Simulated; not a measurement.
# Co6Ge6Sm3, PBEsol: a self-consistent calculation at fixed positions

Program: an electronic-structure code (development build), plane waves with its own PAW datasets. The cell is a slab in vacuum. It was generated, and needn't be a real material.

## Input

Lengths are in Å, energies in eV and positions fractional. Keys for the starting density, mixing and convergence are left out.

```yaml
crystal:
  lattice:
    - [5.892712, 0.0, 0.0]
    - [1.481713, 3.924937, 0.0]
    - [0.0, 0.0, 28.02699788]
  atoms:
    - { symbol: Co, position: [0.536918, 0.729521, 0.303279] }
    - { symbol: Co, position: [0.773423, 0.628998, 0.44723093] }
    - { symbol: Co, position: [0.014488, 0.562186, 0.59198906] }
    - { symbol: Co, position: [0.628383, 0.1964, 0.37722337] }
    - { symbol: Co, position: [0.908247, 0.086729, 0.52197477] }
    - { symbol: Co, position: [0.166406, 0.957497, 0.66403824] }
    - { symbol: Ge, position: [0.323541, 0.310785, 0.32015646] }
    - { symbol: Ge, position: [0.568001, 0.230192, 0.46765807] }
    - { symbol: Ge, position: [0.814126, 0.159574, 0.60436838] }
    - { symbol: Ge, position: [0.888286, 0.560538, 0.35696959] }
    - { symbol: Ge, position: [0.110063, 0.485196, 0.49875786] }
    - { symbol: Ge, position: [0.376869, 0.364707, 0.64181857] }
    - { symbol: Sm, position: [0.20648, 0.92988, 0.40979168] }
    - { symbol: Sm, position: [0.461838, 0.791248, 0.5585935] }
    - { symbol: Sm, position: [0.704489, 0.718693, 0.696721] }
kpoints:
  mp_grid: { grid: [3, 5, 1], shift: [0.5, 0.5, 0.0] }
magnetization:
  spin_polarized: false
scf:
  occupations: { method: methfessel_paxton, width: 0.2787 }
  lower_state_search: "off"
hamiltonian:
  pseudopotentials: { kind: paw }
  xc: pbesol
efield:
  axis: 3
  dipole_correction: true
basis:
  ecutwfc: 420
```

## Result

- Free energy: -80498.7892 eV per cell, -5366.5859 eV per atom (its zero depends on the PAW datasets)
- Energy extrapolated to zero smearing: -80498.4957 eV per cell
- Valence electrons: 234
- k-points at the start of the run: 8
- Spin: not polarised

Electrons near each atom are the smooth valence density's integral over a sphere (radii in Å: Co 1.39, Ge 1.40, Sm 1.40). The spheres may overlap, only waves up to 11 Å⁻¹ are summed, and the values aren't ionic charges.

| Atom | Electrons |
|---|---|
| Co 1 | 16.33 |
| Co 2 | 16.62 |
| Co 3 | 16.63 |
| Co 4 | 16.54 |
| Co 5 | 16.67 |
| Co 6 | 16.40 |
| Ge 7 | 13.00 |
| Ge 8 | 13.10 |
| Ge 9 | 13.19 |
| Ge 10 | 12.99 |
| Ge 11 | 13.09 |
| Ge 12 | 13.09 |
| Sm 13 | 13.59 |
| Sm 14 | 13.62 |
| Sm 15 | 13.62 |

Long-wave Fourier components of the smooth valence density, as its integral over the cell times exp(-iG·r), in electrons:

| h k l | d, Å | Re | Im |
|---|---|---|---|
| 0 0 1 | 28.027 | -169 | -2.14 |
| 0 0 2 | 14.014 | 36.6 | -0.36 |
| 0 0 3 | 9.342 | 45.7 | 5.20 |
| 0 0 4 | 7.007 | -34.3 | -5.20 |
| 0 0 5 | 5.605 | -13.8 | -2.10 |
| 1 0 0 | 5.513 | -1.69 | 17.1 |
| 1 0 1 | 5.409 | -2.42 | 8.13 |
| 1 0 -1 | 5.409 | -16.8 | -39.3 |
| 1 0 2 | 5.130 | 11.2 | -11.2 |
| 1 0 -2 | 5.130 | 41.8 | 37.8 |
| 1 0 3 | 4.748 | -5.77 | -4.45 |
| 1 0 -3 | 4.748 | -38.8 | -19.4 |
| 0 0 6 | 4.671 | 28.7 | 9.84 |
| 1 0 4 | 4.333 | -5.48 | 9.72 |

This state isn't known to be the ground state.
